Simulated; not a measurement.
# Ba2MnTeO6, PBE: a self-consistent calculation at fixed positions

Program: an electronic-structure code (development build), plane waves with its own PAW datasets. The cell is strained, with displaced atoms. It was generated, and needn't be a real material.

## Input

Lengths are in Å, energies in eV and positions fractional. Keys for the starting density, mixing and convergence are left out.

```yaml
crystal:
  lattice:
    - [0.015686, 4.032557, 3.985618]
    - [3.969146, -0.05895, 4.060255]
    - [3.922014, 4.060062, -0.011818]
  atoms:
    - { symbol: Ba, position: [0.24256, 0.267169, 0.245318] }
    - { symbol: Ba, position: [0.743561, 0.756796, 0.764442] }
    - { symbol: Mn, position: [0.005562, 0.009733, 0.996713] }
    - { symbol: Te, position: [0.496369, 0.498786, 0.510138] }
    - { symbol: O, position: [0.733684, 0.272913, 0.246059] }
    - { symbol: O, position: [0.254723, 0.74649, 0.285747] }
    - { symbol: O, position: [0.256954, 0.746673, 0.720306] }
    - { symbol: O, position: [0.728346, 0.263812, 0.728694] }
    - { symbol: O, position: [0.268273, 0.27559, 0.720846] }
    - { symbol: O, position: [0.710877, 0.740075, 0.285212] }
kpoints:
  mp_grid: { grid: [4, 4, 4], shift: [0.5, 0.5, 0.0] }
magnetization:
  spin_polarized: false
scf:
  occupations: { method: fermi_dirac }
  lower_state_search: "off"
hamiltonian:
  pseudopotentials: { kind: paw }
  xc: pbe
basis:
  ecutwfc: 420
```

## Result

- Free energy: -26183.3125 eV per cell, -2618.3312 eV per atom (its zero depends on the PAW datasets)
- Energy extrapolated to zero smearing: -26183.1669 eV per cell
- Valence electrons: 87
- k-points at the start of the run: 32
- Spin: not polarised

Electrons near each atom are the smooth valence density's integral over a sphere (radii in Å: Ba 1.40, Mn 1.40, Te 1.40, O 0.95). The spheres may overlap, only waves up to 11 Å⁻¹ are summed, and the values aren't ionic charges.

| Atom | Electrons |
|---|---|
| Ba 1 | 7.44 |
| Ba 2 | 7.45 |
| Mn 3 | 14.39 |
| Te 4 | 16.21 |
| O 5 | 5.77 |
| O 6 | 5.77 |
| O 7 | 5.85 |
| O 8 | 5.82 |
| O 9 | 5.84 |
| O 10 | 5.81 |

Long-wave Fourier components of the smooth valence density, as the integral over the cell of the density times exp(-iG·r), in electrons:

| h k l | d, Å | Re | Im |
|---|---|---|---|
| 0 1 0 | 4.703 | -2.68 | -0.65 |
| 0 0 1 | 4.629 | -3.77 | 1.00 |
| 1 1 1 | 4.614 | -4.11 | -0.55 |
| 1 0 0 | 4.588 | -3.11 | -0.91 |
| 1 0 1 | 4.075 | 23.2 | 1.04 |
| 1 1 0 | 4.028 | 23.3 | -0.75 |
| 0 1 1 | 3.937 | 22.8 | -1.95 |
| 0 1 -1 | 2.896 | 17.0 | -1.82 |
| 1 -1 0 | 2.842 | 16.3 | 0.59 |
| 1 2 1 | 2.838 | 16.2 | -2.60 |
| 2 1 1 | 2.835 | 16.7 | -1.20 |
| 1 1 2 | 2.821 | 16.8 | -3.13 |
| 1 0 -1 | 2.794 | 16.5 | 1.45 |
| 1 -1 1 | 2.470 | 2.68 | 0.71 |

This state isn't known to be the ground state. Spin polarisation was switched off, and a magnetic state may lie much lower.
